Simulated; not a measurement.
# Bi12Se16, r2SCAN: a self-consistent calculation at fixed positions

Program: an electronic-structure code (development build), plane waves with its own PAW datasets. The cell is strained, with displaced atoms. It was generated, and needn't be a real material.

## Input

Lengths are in Å, energies in eV and positions fractional. Keys for the starting density, mixing and convergence are left out.

```yaml
crystal:
  lattice:
    - [8.204019, -0.104644, 0.112277]
    - [-4.192634, 7.283956, -0.136938]
    - [-1.886962, 1.082567, 13.021668]
  atoms:
    - { symbol: Bi, position: [0.998285, 0.014801, 0.003512] }
    - { symbol: Bi, position: [0.004326, 0.503792, 0.000798] }
    - { symbol: Bi, position: [0.504645, 0.003046, 0.998109] }
    - { symbol: Bi, position: [0.499389, 0.490677, 0.998498] }
    - { symbol: Bi, position: [0.218857, 0.297605, 0.285176] }
    - { symbol: Bi, position: [0.230352, 0.795939, 0.289455] }
    - { symbol: Bi, position: [0.699138, 0.277359, 0.283009] }
    - { symbol: Bi, position: [0.713424, 0.782348, 0.280899] }
    - { symbol: Bi, position: [0.291501, 0.224959, 0.718298] }
    - { symbol: Bi, position: [0.290274, 0.71337, 0.713522] }
    - { symbol: Bi, position: [0.77927, 0.211224, 0.709357] }
    - { symbol: Bi, position: [0.770586, 0.71146, 0.712177] }
    - { symbol: Se, position: [0.063911, 0.429828, 0.417773] }
    - { symbol: Se, position: [0.08361, 0.932352, 0.417362] }
    - { symbol: Se, position: [0.564717, 0.427727, 0.415244] }
    - { symbol: Se, position: [0.584107, 0.934928, 0.427471] }
    - { symbol: Se, position: [0.416825, 0.06731, 0.582025] }
    - { symbol: Se, position: [0.422073, 0.560785, 0.57653] }
    - { symbol: Se, position: [0.931556, 0.060165, 0.579221] }
    - { symbol: Se, position: [0.926642, 0.573596, 0.581287] }
    - { symbol: Se, position: [0.153789, 0.3619, 0.86282] }
    - { symbol: Se, position: [0.138216, 0.859091, 0.857194] }
    - { symbol: Se, position: [0.644309, 0.365208, 0.854642] }
    - { symbol: Se, position: [0.647946, 0.864341, 0.854374] }
    - { symbol: Se, position: [0.359653, 0.149316, 0.149557] }
    - { symbol: Se, position: [0.373088, 0.650919, 0.142561] }
    - { symbol: Se, position: [0.86491, 0.147867, 0.143071] }
    - { symbol: Se, position: [0.853438, 0.639448, 0.144869] }
kpoints:
  mp_grid: { grid: [3, 3, 2], shift: [0.0, 0.5, 0.0] }
magnetization:
  spin_polarized: false
scf:
  occupations: { method: methfessel_paxton, width: 0.1693 }
  lower_state_search: "off"
hamiltonian:
  pseudopotentials: { kind: paw }
  xc: r2scan
basis:
  ecutwfc: 500
```

## Result

- Free energy: -236589.0142 eV per cell, -8449.6077 eV per atom (its zero depends on the PAW datasets)
- Energy extrapolated to zero smearing: -236589.0126 eV per cell
- Valence electrons: 436
- k-points at the start of the run: 10
- Spin: not polarised

Electrons near each atom are the smooth valence density's integral over a sphere (radii in Å: Bi 1.40, Se 1.40). The spheres may overlap, only waves up to 11 Å⁻¹ are summed, and the values aren't ionic charges.

| Atom | Electrons |
|---|---|
| Bi 1 | 12.65 |
| Bi 2 | 12.64 |
| Bi 3 | 12.64 |
| Bi 4 | 12.66 |
| Bi 5 | 12.66 |
| Bi 6 | 12.65 |
| Bi 7 | 12.66 |
| Bi 8 | 12.64 |
| Bi 9 | 12.65 |
| Bi 10 | 12.63 |
| Bi 11 | 12.63 |
| Bi 12 | 12.65 |
| Se 13 | 14.87 |
| Se 14 | 14.87 |
| Se 15 | 14.89 |
| Se 16 | 14.84 |
| Se 17 | 14.86 |
| Se 18 | 14.88 |
| Se 19 | 14.86 |
| Se 20 | 14.86 |
| Se 21 | 15.02 |
| Se 22 | 14.96 |
| Se 23 | 15.01 |
| Se 24 | 15.01 |
| Se 25 | 15.01 |
| Se 26 | 15.01 |
| Se 27 | 15.02 |
| Se 28 | 14.99 |

Long-wave Fourier components of the smooth valence density, as the integral over the cell of the density times exp(-iG·r), in electrons:

| h k l | d, Å | Re | Im |
|---|---|---|---|
| 0 0 1 | 13.057 | -0.38 | -1.06 |
| 0 1 0 | 7.213 | -0.78 | -2.51 |
| 1 -1 0 | 7.135 | 5.13 | 0.37 |
| 1 0 0 | 7.037 | -5.53 | -0.59 |
| 1 -1 -1 | 6.691 | 1.38 | 1.68 |
| 0 0 2 | 6.529 | -5.76 | -0.67 |
| 0 1 1 | 6.509 | -3.61 | -2.23 |
| 1 0 -1 | 6.405 | 0.83 | 1.19 |
| 0 1 -1 | 6.134 | 0.05 | -2.28 |
| 1 0 1 | 6.004 | 0.01 | 1.73 |
| 1 -1 1 | 5.905 | 0.84 | 3.00 |
| 1 -1 -2 | 5.216 | -2.86 | 4.19 |
| 0 1 2 | 5.018 | 2.08 | -1.25 |
| 1 0 -2 | 4.982 | 2.10 | -0.91 |

This state isn't known to be the ground state.
